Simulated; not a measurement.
# Ca4Ir8, PBE: a self-consistent calculation at fixed positions

Program: an electronic-structure code (development build), plane waves with its own PAW datasets. The cell is a known structure type with other elements put in, then strained and with its atoms displaced. It was generated, and needn't be a real material.

## Input

Lengths are in Å, energies in eV and positions fractional. Keys for the starting density, mixing and convergence are left out.

```yaml
crystal:
  lattice:
    - [3.041613, 5.189204, 0.028293]
    - [-2.997077, 5.163491, 0.039001]
    - [-0.017372, 0.063027, 9.737546]
  atoms:
    - { symbol: Ca, position: [0.324352, 0.335569, 0.064237] }
    - { symbol: Ca, position: [0.678632, 0.663912, 0.559723] }
    - { symbol: Ca, position: [0.333036, 0.343511, 0.442857] }
    - { symbol: Ca, position: [0.66235, 0.658622, 0.945808] }
    - { symbol: Ir, position: [0.003181, 0.98849, 0.003498] }
    - { symbol: Ir, position: [0.980109, 0.014779, 0.504481] }
    - { symbol: Ir, position: [0.839137, 0.835127, 0.254299] }
    - { symbol: Ir, position: [0.174283, 0.652297, 0.744243] }
    - { symbol: Ir, position: [0.338959, 0.821367, 0.245295] }
    - { symbol: Ir, position: [0.177055, 0.151772, 0.751053] }
    - { symbol: Ir, position: [0.833102, 0.336007, 0.239174] }
    - { symbol: Ir, position: [0.656682, 0.166257, 0.749933] }
kpoints:
  mp_grid: { grid: [4, 4, 2], shift: [0.5, 0.0, 0.5] }
magnetization:
  spin_polarized: false
scf:
  occupations: { method: fermi_dirac }
  lower_state_search: "off"
hamiltonian:
  pseudopotentials: { kind: paw }
  xc: pbe
basis:
  ecutwfc: 420
```

## Result

- Free energy: -102746.0578 eV per cell, -8562.1715 eV per atom (its zero depends on the PAW datasets)
- Energy extrapolated to zero smearing: -102745.7846 eV per cell
- Valence electrons: 176
- k-points at the start of the run: 16
- Spin: not polarised

Electrons near each atom are the smooth valence density's integral over a sphere (radii in Å: Ca 1.40, Ir 1.40). The spheres may overlap, only waves up to 11 Å⁻¹ are summed, and the values aren't ionic charges.

| Atom | Electrons |
|---|---|
| Ca 1 | 8.31 |
| Ca 2 | 8.30 |
| Ca 3 | 8.30 |
| Ca 4 | 8.31 |
| Ir 5 | 15.49 |
| Ir 6 | 15.48 |
| Ir 7 | 15.51 |
| Ir 8 | 15.50 |
| Ir 9 | 15.51 |
| Ir 10 | 15.50 |
| Ir 11 | 15.51 |
| Ir 12 | 15.50 |

Long-wave Fourier components of the smooth valence density, as its integral over the cell times exp(-iG·r), in electrons:

| h k l | d, Å | Re | Im |
|---|---|---|---|
| 0 0 1 | 9.737 | 0.62 | -0.27 |
| 1 0 0 | 5.236 | 25.2 | 0.20 |
| 0 1 0 | 5.197 | 24.6 | 0.35 |
| 1 1 0 | 5.176 | 26.8 | 2.23 |
| 0 0 2 | 4.868 | -32.4 | -5.05 |
| 1 0 1 | 4.618 | 14.6 | -3.61 |
| 1 0 -1 | 4.605 | -15.2 | 0.03 |
| 0 1 1 | 4.603 | 14.7 | 2.18 |
| 1 1 1 | 4.595 | -13.2 | -4.24 |
| 0 1 -1 | 4.566 | -14.7 | -0.40 |
| 1 1 -1 | 4.546 | 14.6 | -1.18 |
| 1 0 2 | 3.571 | 4.16 | 0.84 |
| 0 1 2 | 3.570 | 1.69 | -0.04 |
| 1 1 2 | 3.569 | 1.14 | -2.05 |

This state isn't known to be the ground state.
